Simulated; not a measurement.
# Rh2B2Ba, a composed functional: a self-consistent calculation at fixed positions

Program: an electronic-structure code (development build), plane waves with its own PAW datasets. The cell is a known structure type with other elements put in, then strained and with its atoms displaced. It was generated, and needn't be a real material.

## Input

Lengths are in Å, energies in eV and positions fractional. Keys for the starting density, mixing and convergence are left out.

```yaml
crystal:
  lattice:
    - [0.052681, 3.841506, -0.018745]
    - [3.854451, 0.052681, -0.070191]
    - [2.055303, 1.974263, -5.513025]
  atoms:
    - { symbol: Rh, position: [0.761807, 0.25386, 0.509351] }
    - { symbol: Rh, position: [0.267216, 0.730557, 0.486651] }
    - { symbol: B, position: [0.340742, 0.353641, 0.285589] }
    - { symbol: B, position: [0.657557, 0.616511, 0.749617] }
    - { symbol: Ba, position: [0.982432, 0.996914, 0.017624] }
kpoints:
  mp_grid: { grid: [5, 5, 4], shift: [0.0, 0.5, 0.5] }
magnetization:
  spin_polarized: false
scf:
  occupations: { method: fermi_dirac }
  lower_state_search: "off"
hamiltonian:
  pseudopotentials: { kind: paw }
  xc: { exchange: { rpw86: 0.56, pbe: 0.44 }, correlation: lda }
basis:
  ecutwfc: 420
```

## Result

- Free energy: -19323.2109 eV per cell, -3864.6422 eV per atom (its zero depends on the PAW datasets)
- Energy extrapolated to zero smearing: -19323.1710 eV per cell
- Valence electrons: 50
- k-points at the start of the run: 50
- Spin: not polarised

Electrons near each atom are the smooth valence density's integral over a sphere (radii in Å: Rh 1.40, B 1.15, Ba 1.40). The spheres may overlap, only waves up to 11 Å⁻¹ are summed, and the values aren't ionic charges.

| Atom | Electrons |
|---|---|
| Rh 1 | 16.46 |
| Rh 2 | 16.47 |
| B 3 | 2.77 |
| B 4 | 2.57 |
| Ba 5 | 7.51 |

Long-wave Fourier components of the smooth valence density, as its integral over the cell times exp(-iG·r), in electrons:

| h k l | d, Å | Re | Im |
|---|---|---|---|
| 0 0 1 | 5.466 | -22.9 | -1.09 |
| 0 1 1 | 3.675 | 5.91 | -0.18 |
| 1 0 1 | 3.634 | 0.53 | 0.40 |
| 1 0 0 | 3.613 | 2.24 | 0.54 |
| 0 1 0 | 3.592 | 0.41 | -0.23 |
| 1 1 1 | 2.757 | -14.4 | 0.62 |
| 0 0 2 | 2.733 | 20.0 | 0.43 |
| 0 1 2 | 2.697 | 0.38 | -1.09 |
| 1 -1 0 | 2.683 | -14.1 | 2.76 |
| 1 0 2 | 2.655 | 6.58 | -0.78 |
| 1 0 -1 | 2.631 | 6.10 | 0.61 |
| 0 1 -1 | 2.600 | 4.18 | 0.66 |
| 1 1 2 | 2.495 | 20.0 | -0.53 |
| 1 1 0 | 2.430 | 19.1 | -0.51 |

This state isn't known to be the ground state.
